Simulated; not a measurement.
# O6F2Be4B2, PBE: a self-consistent calculation at fixed positions

Program: an electronic-structure code (development build), plane waves with its own PAW datasets. The cell is disordered. It was generated, and needn't be a real material.

## Input

Lengths are in Å, energies in eV and positions fractional. Keys for the starting density, mixing and convergence are left out.

```yaml
crystal:
  lattice:
    - [5.849177, -0.885947, 0.124752]
    - [-0.011245, 5.387731, 0.645572]
    - [-0.964902, 0.619208, 4.869541]
  atoms:
    - { symbol: O, position: [0.853063, 0.16382, 0.397252] }
    - { symbol: O, position: [0.345142, 0.771075, 0.697158] }
    - { symbol: F, position: [0.79108, 0.525141, 0.338686] }
    - { symbol: F, position: [0.823236, 0.467212, 0.986049] }
    - { symbol: Be, position: [0.440032, 0.368532, 0.927158] }
    - { symbol: Be, position: [0.104224, 0.019687, 0.797964] }
    - { symbol: Be, position: [0.709472, 0.761307, 0.607069] }
    - { symbol: Be, position: [0.434968, 0.368056, 0.426234] }
    - { symbol: B, position: [0.050206, 0.843696, 0.353181] }
    - { symbol: B, position: [0.050271, 0.469981, 0.70241] }
    - { symbol: O, position: [0.635102, 0.84194, 0.012315] }
    - { symbol: O, position: [0.173622, 0.633539, 0.090749] }
    - { symbol: O, position: [0.455782, 0.99898, 0.270016] }
    - { symbol: O, position: [0.107896, 0.244506, 0.135899] }
kpoints:
  mp_grid: { grid: [3, 4, 4], shift: [0.5, 0.5, 0.0] }
magnetization:
  spin_polarized: false
scf:
  occupations: { method: fermi_dirac }
  lower_state_search: "off"
hamiltonian:
  pseudopotentials: { kind: paw }
  xc: pbe
basis:
  ecutwfc: 420
```

## Result

- Free energy: -5672.1690 eV per cell, -405.1549 eV per atom (its zero depends on the PAW datasets)
- Energy extrapolated to zero smearing: -5672.0150 eV per cell
- Valence electrons: 64
- k-points at the start of the run: 24
- Spin: not polarised

Electrons near each atom are the smooth valence density's integral over a sphere (radii in Å: O 0.95, F 0.96, Be 1.31, B 1.15). The spheres may overlap, only waves up to 11 Å⁻¹ are summed, and the values aren't ionic charges.

| Atom | Electrons |
|---|---|
| O 1 | 5.27 |
| O 2 | 5.32 |
| F 3 | 6.59 |
| F 4 | 6.59 |
| Be 5 | 1.26 |
| Be 6 | 1.18 |
| Be 7 | 1.20 |
| Be 8 | 1.15 |
| B 9 | 1.96 |
| B 10 | 2.00 |
| O 11 | 5.24 |
| O 12 | 5.32 |
| O 13 | 5.28 |
| O 14 | 5.33 |

Long-wave Fourier components of the smooth valence density, as the integral over the cell of the density times exp(-iG·r), in electrons:

| h k l | d, Å | Re | Im |
|---|---|---|---|
| 1 0 0 | 5.777 | 5.25 | 4.33 |
| 0 1 0 | 5.238 | -5.33 | 4.25 |
| 0 0 1 | 4.795 | 7.36 | -13.5 |
| 1 -1 0 | 4.108 | -14.1 | 3.22 |
| 1 0 -1 | 4.018 | -4.02 | 2.48 |
| 0 1 1 | 3.996 | -12.1 | 1.23 |
| 1 1 0 | 3.687 | -6.20 | -14.3 |
| 1 -1 -1 | 3.678 | 2.42 | 1.54 |
| 1 0 1 | 3.430 | 5.84 | -5.22 |
| 0 1 -1 | 3.207 | 0.94 | 4.00 |
| 1 1 1 | 2.998 | -11.1 | 4.91 |
| 2 0 0 | 2.888 | -7.20 | 4.14 |
| 1 1 -1 | 2.853 | -6.10 | -7.19 |
| 1 -1 1 | 2.757 | -2.98 | 3.33 |

This state isn't known to be the ground state.
